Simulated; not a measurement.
# BiO4C3, PBE: a self-consistent calculation at fixed positions

Program: an electronic-structure code (development build), plane waves with its own PAW datasets. The system is an isolated atom, molecule or cluster in a periodic box.

## Input

Lengths are in Å, energies in eV and positions fractional. Keys for the starting density, mixing and convergence are left out.

```yaml
crystal:
  lattice:
    - [12.773464, 0.0, 0.0]
    - [0.0, 12.773464, 0.0]
    - [0.0, 0.0, 12.773464]
  atoms:
    - { symbol: Bi, position: [0.5, 0.5, 0.5] }
    - { symbol: O, position: [0.578239324, 0.578239324, 0.578239324] }
    - { symbol: C, position: [0.591629941, 0.408370059, 0.408370059] }
    - { symbol: O, position: [0.643609013, 0.356390987, 0.356390987] }
    - { symbol: C, position: [0.408370059, 0.591629941, 0.408370059] }
    - { symbol: O, position: [0.356390987, 0.643609013, 0.356390987] }
    - { symbol: C, position: [0.408370059, 0.408370059, 0.591629941] }
    - { symbol: O, position: [0.356390987, 0.356390987, 0.643609013] }
kpoints:
  mp_grid: { grid: [1, 1, 1], shift: [0.0, 0.0, 0.0] }
magnetization:
  spin_polarized: true
scf:
  occupations: { method: fermi_dirac }
hamiltonian:
  pseudopotentials: { kind: paw }
  xc: pbe
basis:
  ecutwfc: 420
```

## Result

- Free energy: -15402.3133 eV per cell, -1925.2892 eV per atom (its zero depends on the PAW datasets)
- Energy extrapolated to zero smearing: -15402.2677 eV per cell
- Valence electrons: 51
- k-points at the start of the run: 1
- Spin: collinear
- Total spin moment of the cell: about 2.8 μB

Electrons near each atom are the smooth valence density's integral over a sphere (radii in Å: Bi 1.40, O 0.95, C 1.06). The spheres may overlap, only waves up to 11 Å⁻¹ are summed, and the values aren't ionic charges. The spin moments are the program's own, from other spheres that don't overlap.

| Atom | Electrons | Spin moment, μB |
|---|---|---|
| Bi 1 | 13.94 | 0.06 |
| O 2 | 5.76 | 0.01 |
| C 3 | 4.95 | 0.11 |
| O 4 | 5.96 | 0.12 |
| C 5 | 4.95 | 0.11 |
| O 6 | 5.96 | 0.12 |
| C 7 | 4.95 | 0.11 |
| O 8 | 5.96 | 0.12 |

Long-wave Fourier components of the smooth valence density, as its integral over the cell times exp(-iG·r), in electrons:

| h k l | d, Å | Re | Im |
|---|---|---|---|
| 0 0 1 | 12.774 | -40.1 | -3.79 |
| 0 1 0 | 12.774 | -40.1 | -3.79 |
| 1 0 0 | 12.774 | -40.1 | -3.79 |
| 0 1 1 | 9.032 | 36.0 | 3.94 |
| 0 1 -1 | 9.032 | 29.3 | 0.00 |
| 1 0 1 | 9.032 | 36.0 | 3.94 |
| 1 0 -1 | 9.032 | 29.3 | 0.00 |
| 1 1 0 | 9.032 | 36.0 | 3.94 |
| 1 -1 0 | 9.032 | 29.3 | 0.00 |
| 1 1 1 | 7.375 | -33.0 | -13.4 |
| 1 1 -1 | 7.375 | -25.5 | 9.81 |
| 1 -1 1 | 7.375 | -25.5 | 9.81 |
| 1 -1 -1 | 7.375 | -25.5 | -9.81 |
| 0 0 2 | 6.387 | 15.9 | 3.69 |

This state isn't known to be the ground state.
